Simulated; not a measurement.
# B2Zr, PBE: a self-consistent calculation at fixed positions

Program: an electronic-structure code (development build), plane waves with its own PAW datasets. The cell is a known structure type with other elements put in, then strained and with its atoms displaced. It was generated, and needn't be a real material.

## Input

Lengths are in Å, energies in eV and positions fractional. Keys for the starting density, mixing and convergence are left out.

```yaml
crystal:
  lattice:
    - [2.965189, 0.004562, -0.028693]
    - [-1.478644, 2.455676, 0.017362]
    - [-0.036568, 0.004437, 3.733094]
  atoms:
    - { symbol: B, position: [0.340982, 0.666286, 0.495975] }
    - { symbol: B, position: [0.694063, 0.345581, 0.507043] }
    - { symbol: Zr, position: [0.989597, 0.008923, 0.998203] }
kpoints:
  mp_grid: { grid: [7, 7, 5], shift: [0.5, 0.5, 0.0] }
magnetization:
  spin_polarized: false
scf:
  occupations: { method: fermi_dirac }
  lower_state_search: "off"
hamiltonian:
  pseudopotentials: { kind: paw }
  xc: pbe
basis:
  ecutwfc: 420
```

## Result

- Free energy: -4497.6724 eV per cell, -1499.2241 eV per atom (its zero depends on the PAW datasets)
- Energy extrapolated to zero smearing: -4497.6668 eV per cell
- Valence electrons: 18
- k-points at the start of the run: 123
- Spin: not polarised

Electrons near each atom are the smooth valence density's integral over a sphere (radii in Å: B 1.15, Zr 1.40). The spheres may overlap, only waves up to 11 Å⁻¹ are summed, and the values aren't ionic charges.

| Atom | Electrons |
|---|---|
| B 1 | 3.67 |
| B 2 | 3.68 |
| Zr 3 | 10.67 |

Long-wave Fourier components of the smooth valence density, as its integral over the cell times exp(-iG·r), in electrons:

| h k l | d, Å | Re | Im |
|---|---|---|---|
| 0 0 1 | 3.733 | 3.70 | 0.12 |
| 1 0 0 | 2.542 | 3.77 | 0.43 |
| 1 -1 0 | 2.535 | 3.56 | 0.67 |
| 0 1 0 | 2.458 | 3.40 | -0.21 |
| 1 0 -1 | 2.116 | 4.18 | 0.12 |
| 1 -1 -1 | 2.115 | 4.20 | 0.34 |
| 1 0 1 | 2.086 | 3.94 | 0.19 |
| 1 -1 1 | 2.080 | 4.11 | 0.38 |
| 0 1 1 | 2.055 | 4.03 | -0.18 |
| 0 1 -1 | 2.050 | 3.92 | -0.24 |
| 0 0 2 | 1.866 | 3.58 | 0.04 |
| 1 -1 -2 | 1.516 | 1.39 | 0.16 |
| 1 0 -2 | 1.516 | 1.40 | 0.07 |
| 1 0 2 | 1.494 | 1.35 | 0.13 |

This state isn't known to be the ground state.
